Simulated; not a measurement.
# ZnGeLi2, PBE: a self-consistent calculation at fixed positions

Program: an electronic-structure code (development build), plane waves with its own PAW datasets. The cell matches entry 1528672 of the Crystallography Open Database, at 1.030 times its volume per atom.

## Input

Lengths are in Å, energies in eV and positions fractional. Keys for the starting density, mixing and convergence are left out.

```yaml
crystal:
  lattice:
    - [0.0, 3.087419, 3.087419]
    - [3.087419, 0.0, 3.087419]
    - [3.087419, 3.087419, 0.0]
  atoms:
    - { symbol: Zn, position: [0.75, 0.75, 0.75] }
    - { symbol: Ge, position: [0.5, 0.5, 0.5] }
    - { symbol: Li, position: [0.0, 0.0, 0.0] }
    - { symbol: Li, position: [0.25, 0.25, 0.25] }
kpoints:
  mp_grid: { grid: [5, 5, 5], shift: [0.0, 0.0, 0.0] }
magnetization:
  spin_polarized: false
scf:
  occupations: { method: fermi_dirac }
  lower_state_search: "off"
hamiltonian:
  pseudopotentials: { kind: paw }
  xc: pbe
basis:
  ecutwfc: 420
```

## Result

- Free energy: -8024.6244 eV per cell, -2006.1561 eV per atom (its zero depends on the PAW datasets)
- Energy extrapolated to zero smearing: -8024.6166 eV per cell
- Valence electrons: 32
- k-points at the start of the run: 10
- Spin: not polarised

Electrons near each atom are the smooth valence density's integral over a sphere (radii in Å: Zn 1.40, Ge 1.40, Li 1.40). The spheres may overlap, only waves up to 11 Å⁻¹ are summed, and the values aren't ionic charges.

| Atom | Electrons |
|---|---|
| Zn 1 | 11.27 |
| Ge 2 | 12.99 |
| Li 3 | 2.73 |
| Li 4 | 2.80 |

Long-wave Fourier components of the smooth valence density, as the integral over the cell of the density times exp(-iG·r), in electrons:

| h k l | d, Å | Re | Im |
|---|---|---|---|
| 0 0 1 | 3.565 | -8.63 | 7.16 |
| 0 1 0 | 3.565 | -8.63 | 7.16 |
| 1 0 0 | 3.565 | -8.63 | 7.16 |
| 1 1 1 | 3.565 | -8.63 | -7.16 |
| 0 1 1 | 3.087 | 1.29 | 0.00 |
| 1 0 1 | 3.087 | 1.29 | 0.00 |
| 1 1 0 | 3.087 | 1.29 | 0.00 |
| 0 1 -1 | 2.183 | 17.6 | 0.00 |
| 1 0 -1 | 2.183 | 17.6 | 0.00 |
| 1 1 2 | 2.183 | 17.6 | 0.00 |
| 1 2 1 | 2.183 | 17.6 | 0.00 |
| 1 -1 0 | 2.183 | 17.6 | 0.00 |
| 2 1 1 | 2.183 | 17.6 | 0.00 |
| 0 1 2 | 1.862 | -5.38 | -4.52 |

This state isn't known to be the ground state.
